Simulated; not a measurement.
# F2Br6, a composed functional: a self-consistent calculation at fixed positions

Program: an electronic-structure code (development build), plane waves with its own PAW datasets. The cell is a known structure type with other elements put in, at an estimated volume, with no exact symmetry. It was generated, and needn't be a real material.

## Input

Lengths are in Å, energies in eV and positions fractional. Keys for the starting density, mixing and convergence are left out.

```yaml
crystal:
  lattice:
    - [3.7656915, 6.42134828, -0.09304691]
    - [-3.72427113, 6.39743429, -0.18566843]
    - [0.05126491, -0.08906606, 4.11154135]
  atoms:
    - { symbol: F, position: [0.320472, 0.32734, 0.219448] }
    - { symbol: F, position: [0.666778, 0.662188, 0.722511] }
    - { symbol: Br, position: [0.3661, 0.891646, 0.256316] }
    - { symbol: Br, position: [0.076708, 0.289811, 0.710293] }
    - { symbol: Br, position: [0.729943, 0.354459, 0.26376] }
    - { symbol: Br, position: [0.622331, 0.119531, 0.760323] }
    - { symbol: Br, position: [0.912643, 0.677245, 0.260186] }
    - { symbol: Br, position: [0.275791, 0.613313, 0.757124] }
kpoints:
  mp_grid: { grid: [3, 3, 5], shift: [0.5, 0.0, 0.5] }
magnetization:
  spin_polarized: false
scf:
  occupations: { method: fermi_dirac }
  lower_state_search: "off"
hamiltonian:
  pseudopotentials: { kind: paw }
  xc: { exchange: rpw86, correlation: lyp }
basis:
  ecutwfc: 420
```

## Result

- Free energy: -18530.5253 eV per cell, -2316.3157 eV per atom (its zero depends on the PAW datasets)
- Energy extrapolated to zero smearing: -18530.2935 eV per cell
- Valence electrons: 56
- k-points at the start of the run: 23
- Spin: not polarised

Electrons near each atom are the smooth valence density's integral over a sphere (radii in Å: F 0.96, Br 1.40). The spheres may overlap, only waves up to 11 Å⁻¹ are summed, and the values aren't ionic charges.

| Atom | Electrons |
|---|---|
| F 1 | 6.52 |
| F 2 | 6.52 |
| Br 3 | 5.68 |
| Br 4 | 5.69 |
| Br 5 | 5.69 |
| Br 6 | 5.69 |
| Br 7 | 5.67 |
| Br 8 | 5.68 |

Long-wave Fourier components of the smooth valence density, as its integral over the cell times exp(-iG·r), in electrons:

| h k l | d, Å | Re | Im |
|---|---|---|---|
| 1 0 0 | 6.485 | -5.85 | -0.20 |
| 0 1 0 | 6.444 | -9.69 | -1.67 |
| 1 1 0 | 6.405 | -7.11 | -0.93 |
| 0 0 1 | 4.108 | -1.24 | -0.09 |
| 1 -1 0 | 3.744 | 1.07 | 0.05 |
| 2 1 0 | 3.721 | 2.80 | 0.11 |
| 1 2 0 | 3.698 | 6.86 | -0.86 |
| 0 1 -1 | 3.534 | 4.51 | -0.77 |
| 1 1 -1 | 3.528 | -2.65 | 1.83 |
| 1 0 -1 | 3.471 | 4.09 | -1.05 |
| 1 0 1 | 3.470 | -5.98 | -2.45 |
| 0 1 1 | 3.398 | -3.77 | -1.44 |
| 1 1 1 | 3.391 | 3.60 | 3.83 |
| 2 0 0 | 3.243 | -9.42 | -0.09 |

This state isn't known to be the ground state.
